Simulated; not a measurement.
# HGa2Au, r2SCAN: a self-consistent calculation at fixed positions

Program: an electronic-structure code (development build), plane waves with its own PAW datasets. The cell is a crystal's, with a point defect. It was generated, and needn't be a real material.

## Input

Lengths are in Å, energies in eV and positions fractional. Keys for the starting density, mixing and convergence are left out.

```yaml
crystal:
  lattice:
    - [3.841176, -0.021179, -0.014555]
    - [-1.93893, 3.355439, -0.019109]
    - [-0.014855, -0.031098, 3.916984]
  atoms:
    - { symbol: H, position: [0.017977, 0.998497, 0.001692] }
    - { symbol: Ga, position: [0.315885, 0.660824, 0.519145] }
    - { symbol: Ga, position: [0.679151, 0.349305, 0.492953] }
    - { symbol: Au, position: [0.353179, 0.027482, 0.990369] }
kpoints:
  mp_grid: { grid: [5, 5, 5], shift: [0.5, 0.0, 0.5] }
magnetization:
  spin_polarized: false
scf:
  occupations: { method: methfessel_paxton, width: 0.0374 }
  lower_state_search: "off"
hamiltonian:
  pseudopotentials: { kind: paw }
  xc: r2scan
basis:
  ecutwfc: 500
```

## Result

- Free energy: -20754.1974 eV per cell, -5188.5494 eV per atom (its zero depends on the PAW datasets)
- Energy extrapolated to zero smearing: -20754.1974 eV per cell
- Valence electrons: 46
- k-points at the start of the run: 63
- Spin: not polarised

Electrons near each atom are the smooth valence density's integral over a sphere (radii in Å: H 0.66, Ga 1.40, Au 1.40). The spheres may overlap, only waves up to 11 Å⁻¹ are summed, and the values aren't ionic charges.

| Atom | Electrons |
|---|---|
| H 1 | 1.22 |
| Ga 2 | 13.04 |
| Ga 3 | 13.13 |
| Au 4 | 18.71 |

Long-wave Fourier components of the smooth valence density, as its integral over the cell times exp(-iG·r), in electrons:

| h k l | d, Å | Re | Im |
|---|---|---|---|
| 0 0 1 | 3.917 | -5.81 | 1.62 |
| 1 -1 0 | 3.347 | -15.1 | -11.9 |
| 0 1 0 | 3.344 | 2.47 | -1.83 |
| 1 0 0 | 3.315 | -14.9 | -10.3 |
| 0 1 -1 | 2.563 | 20.6 | -2.22 |
| 1 0 -1 | 2.549 | -0.25 | -7.34 |
| 1 -1 1 | 2.546 | 4.06 | -9.10 |
| 1 -1 -1 | 2.543 | 5.26 | -7.76 |
| 0 1 1 | 2.524 | 18.3 | -1.63 |
| 1 0 1 | 2.512 | 3.20 | -8.43 |
| 0 0 2 | 1.958 | 20.5 | -0.23 |
| 1 -2 0 | 1.938 | 11.9 | -5.35 |
| 2 -1 0 | 1.921 | 10.7 | 6.73 |
| 1 1 0 | 1.919 | 8.79 | -4.77 |

This state isn't known to be the ground state.
